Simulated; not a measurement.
# Zr2As8, r2SCAN: a self-consistent calculation at fixed positions

Program: an electronic-structure code (development build), plane waves with its own PAW datasets. The cell is a known structure type with other elements put in, at an estimated volume. It was generated, and needn't be a real material.

## Input

Lengths are in Å, energies in eV and positions fractional. Keys for the starting density, mixing and convergence are left out.

```yaml
crystal:
  lattice:
    - [6.201284, 0.0, 0.0]
    - [-2.35124, 4.861612, 0.0]
    - [-1.837267, -1.345534, 5.739558]
  atoms:
    - { symbol: Zr, position: [0.2172, 0.2158, 0.7256] }
    - { symbol: Zr, position: [0.7828, 0.7842, 0.2744] }
    - { symbol: As, position: [0.4873, 0.9385, 0.3037] }
    - { symbol: As, position: [0.5127, 0.0615, 0.6963] }
    - { symbol: As, position: [0.0453, 0.6001, 0.1957] }
    - { symbol: As, position: [0.9547, 0.3999, 0.8043] }
    - { symbol: As, position: [0.4198, 0.299, 0.1522] }
    - { symbol: As, position: [0.5802, 0.701, 0.8478] }
    - { symbol: As, position: [0.1193, 0.2469, 0.3303] }
    - { symbol: As, position: [0.8807, 0.7531, 0.6697] }
kpoints:
  mp_grid: { grid: [4, 4, 3], shift: [0.5, 0.5, 0.5] }
magnetization:
  spin_polarized: false
scf:
  occupations: { method: fermi_dirac }
  lower_state_search: "off"
hamiltonian:
  pseudopotentials: { kind: paw }
  xc: r2scan
basis:
  ecutwfc: 500
```

## Result

- Free energy: -47302.2730 eV per cell, -4730.2273 eV per atom (its zero depends on the PAW datasets)
- Energy extrapolated to zero smearing: -47302.2118 eV per cell
- Valence electrons: 144
- k-points at the start of the run: 24
- Spin: not polarised

Electrons near each atom are the smooth valence density's integral over a sphere (radii in Å: Zr 1.40, As 1.40). The spheres may overlap, only waves up to 11 Å⁻¹ are summed, and the values aren't ionic charges.

| Atom | Electrons |
|---|---|
| Zr 1 | 10.98 |
| Zr 2 | 10.98 |
| As 3 | 14.53 |
| As 4 | 14.53 |
| As 5 | 14.58 |
| As 6 | 14.58 |
| As 7 | 14.58 |
| As 8 | 14.58 |
| As 9 | 14.76 |
| As 10 | 14.76 |

Long-wave Fourier components of the smooth valence density, as its integral over the cell times exp(-iG·r), in electrons:

| h k l | d, Å | Re | Im |
|---|---|---|---|
| 0 0 1 | 5.740 | -0.45 | 0.00 |
| 1 0 0 | 5.201 | -0.81 | 0.00 |
| 1 -1 0 | 4.835 | 6.24 | 0.00 |
| 1 0 -1 | 4.824 | 10.3 | 0.00 |
| 0 1 0 | 4.733 | -0.35 | 0.00 |
| 0 1 -1 | 4.146 | -16.5 | 0.00 |
| 1 -1 -1 | 3.905 | -1.39 | 0.00 |
| 1 -1 1 | 3.520 | 0.51 | 0.00 |
| 1 0 1 | 3.303 | -20.1 | 0.00 |
| 0 1 1 | 3.301 | -19.5 | 0.00 |
| 1 1 -1 | 3.020 | -6.57 | 0.00 |
| 1 0 -2 | 3.019 | 0.04 | 0.00 |
| 2 -1 -1 | 2.971 | -45.5 | 0.00 |
| 2 -1 0 | 2.950 | 2.45 | 0.00 |

This state isn't known to be the ground state.
